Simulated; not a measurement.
# Lu2Sb2O8, r2SCAN: a self-consistent calculation at fixed positions

Program: an electronic-structure code (development build), plane waves with its own PAW datasets. The cell is a known structure type with other elements put in, then strained and with its atoms displaced. It was generated, and needn't be a real material.

## Input

Lengths are in Å, energies in eV and positions fractional. Keys for the starting density, mixing and convergence are left out.

```yaml
crystal:
  lattice:
    - [-3.764942, 3.663513, 3.269991]
    - [3.764612, -3.777127, 3.398385]
    - [3.659238, 3.671423, -3.39876]
  atoms:
    - { symbol: Lu, position: [0.007007, 0.037411, 0.023103] }
    - { symbol: Lu, position: [0.772146, 0.252911, 0.511224] }
    - { symbol: Sb, position: [0.490991, 0.477969, 0.002729] }
    - { symbol: Sb, position: [0.225307, 0.727331, 0.471389] }
    - { symbol: O, position: [0.562919, 0.356395, 0.202209] }
    - { symbol: O, position: [0.074988, 0.413964, 0.307572] }
    - { symbol: O, position: [0.161078, 0.32957, 0.855338] }
    - { symbol: O, position: [0.081472, 0.77928, 0.682505] }
    - { symbol: O, position: [0.220359, 0.918455, 0.28024] }
    - { symbol: O, position: [0.669559, 0.47711, 0.820738] }
    - { symbol: O, position: [0.616136, 0.931162, 0.684665] }
    - { symbol: O, position: [0.665292, 0.834307, 0.200642] }
kpoints:
  mp_grid: { grid: [4, 4, 4], shift: [0.5, 0.5, 0.5] }
magnetization:
  spin_polarized: false
scf:
  occupations: { method: fermi_dirac }
  lower_state_search: "off"
hamiltonian:
  pseudopotentials: { kind: paw }
  xc: r2scan
basis:
  ecutwfc: 500
```

## Result

- Free energy: -47035.1489 eV per cell, -3919.5957 eV per atom (its zero depends on the PAW datasets)
- Energy extrapolated to zero smearing: -47035.1489 eV per cell
- Valence electrons: 128
- k-points at the start of the run: 32
- Spin: not polarised

Electrons near each atom are the smooth valence density's integral over a sphere (radii in Å: Lu 1.40, Sb 1.40, O 0.95). The spheres may overlap, only waves up to 11 Å⁻¹ are summed, and the values aren't ionic charges.

| Atom | Electrons |
|---|---|
| Lu 1 | 22.65 |
| Lu 2 | 22.53 |
| Sb 3 | 15.86 |
| Sb 4 | 15.11 |
| O 5 | 5.93 |
| O 6 | 6.12 |
| O 7 | 6.06 |
| O 8 | 5.76 |
| O 9 | 5.72 |
| O 10 | 5.79 |
| O 11 | 5.74 |
| O 12 | 5.82 |

Long-wave Fourier components of the smooth valence density, as its integral over the cell times exp(-iG·r), in electrons:

| h k l | d, Å | Re | Im |
|---|---|---|---|
| 1 -1 0 | 5.291 | -0.06 | 3.77 |
| 0 0 1 | 5.142 | 1.71 | -5.56 |
| 0 1 -1 | 5.018 | 4.19 | 1.04 |
| 1 0 -1 | 4.961 | 6.86 | -7.73 |
| 0 1 0 | 4.957 | 4.34 | -13.4 |
| 1 0 0 | 4.848 | 12.9 | 7.95 |
| 1 -1 -1 | 3.711 | 63.1 | 2.47 |
| 1 -1 1 | 3.665 | 62.8 | -1.03 |
| 1 1 -1 | 3.333 | 2.23 | -1.88 |
| 1 -2 1 | 3.012 | 0.15 | 5.98 |
| 1 -2 0 | 3.011 | 0.43 | 6.56 |
| 2 -1 -1 | 2.975 | 4.17 | 6.82 |
| 0 1 -2 | 2.957 | 2.01 | -2.23 |
| 1 0 -2 | 2.957 | 0.67 | 3.97 |

This state isn't known to be the ground state.
